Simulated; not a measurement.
# S4Nb2Sn2, a composed functional: a self-consistent calculation at fixed positions

Program: an electronic-structure code (development build), plane waves with its own PAW datasets. The cell is strained, with displaced atoms. It was generated, and needn't be a real material.

## Input

Lengths are in Å, energies in eV and positions fractional. Keys for the starting density, mixing and convergence are left out.

```yaml
crystal:
  lattice:
    - [3.310609, -0.012873, 0.002891]
    - [-1.666453, 2.867172, -0.016417]
    - [0.015106, -0.090339, 17.219504]
  atoms:
    - { symbol: S, position: [0.896076, 0.958782, 0.142803] }
    - { symbol: S, position: [0.022983, 0.054925, 0.664829] }
    - { symbol: S, position: [0.056525, 0.00649, 0.344477] }
    - { symbol: S, position: [0.059018, 0.995654, 0.847258] }
    - { symbol: Nb, position: [0.34432, 0.675749, 0.260622] }
    - { symbol: Nb, position: [0.597536, 0.265857, 0.740204] }
    - { symbol: Sn, position: [0.995406, 0.987671, 0.001333] }
    - { symbol: Sn, position: [0.147918, 0.166564, 0.504386] }
kpoints:
  mp_grid: { grid: [4, 4, 1], shift: [0, 0, 0] }
magnetization:
  spin_polarized: false
scf:
  occupations: { method: fermi_dirac }
hamiltonian:
  pseudopotentials: { kind: paw }
  xc:
    exchange: pbe
    correlation: pbe
    exx: { coeff: 0.231, omega: 0.184 }
basis:
  ecutwfc: 420
```

## Result

The hybrid ran on the mesh above. Its free energy and density were then corrected to a 6×6×1 mesh, by adding the change that a PBE run showed between the two meshes.

- Free energy: -24778.1164 eV per cell, -3097.2645 eV per atom (its zero depends on the PAW datasets)
- Valence electrons: 78
- k-points at the start of the run: 10
- Spin: not polarised

Electrons near each atom are the smooth valence density's integral over a sphere (radii in Å: S 1.32, Nb 1.40, Sn 1.40). The spheres may overlap, only waves up to 11 Å⁻¹ are summed, and the values aren't ionic charges.

| Atom | Electrons |
|---|---|
| S 1 | 5.35 |
| S 2 | 5.91 |
| S 3 | 5.65 |
| S 4 | 5.38 |
| Nb 5 | 11.38 |
| Nb 6 | 11.76 |
| Sn 7 | 12.17 |
| Sn 8 | 12.10 |

Long-wave Fourier components of the smooth valence density, as the integral over the cell of the density times exp(-iG·r), in electrons:

| h k l | d, Å | Re | Im |
|---|---|---|---|
| 0 0 1 | 17.219 | -0.86 | 0.67 |
| 0 0 2 | 8.609 | -5.47 | -0.72 |
| 0 0 3 | 5.740 | 4.51 | -1.06 |
| 0 0 4 | 4.305 | 26.5 | -1.95 |
| 0 0 5 | 3.444 | -7.40 | 1.26 |
| 1 -1 0 | 2.875 | 18.3 | 0.19 |
| 0 0 6 | 2.870 | 12.2 | -1.59 |
| 0 1 0 | 2.861 | 17.5 | -7.06 |
| 1 0 0 | 2.856 | 12.4 | -8.19 |
| 1 -1 1 | 2.839 | 12.0 | -0.73 |
| 1 -1 -1 | 2.833 | -10.7 | -1.47 |
| 0 1 -1 | 2.827 | -8.73 | 5.73 |
| 1 0 -1 | 2.819 | 10.7 | 8.52 |
| 0 1 1 | 2.817 | 17.3 | 10.4 |

This state isn't known to be the ground state.
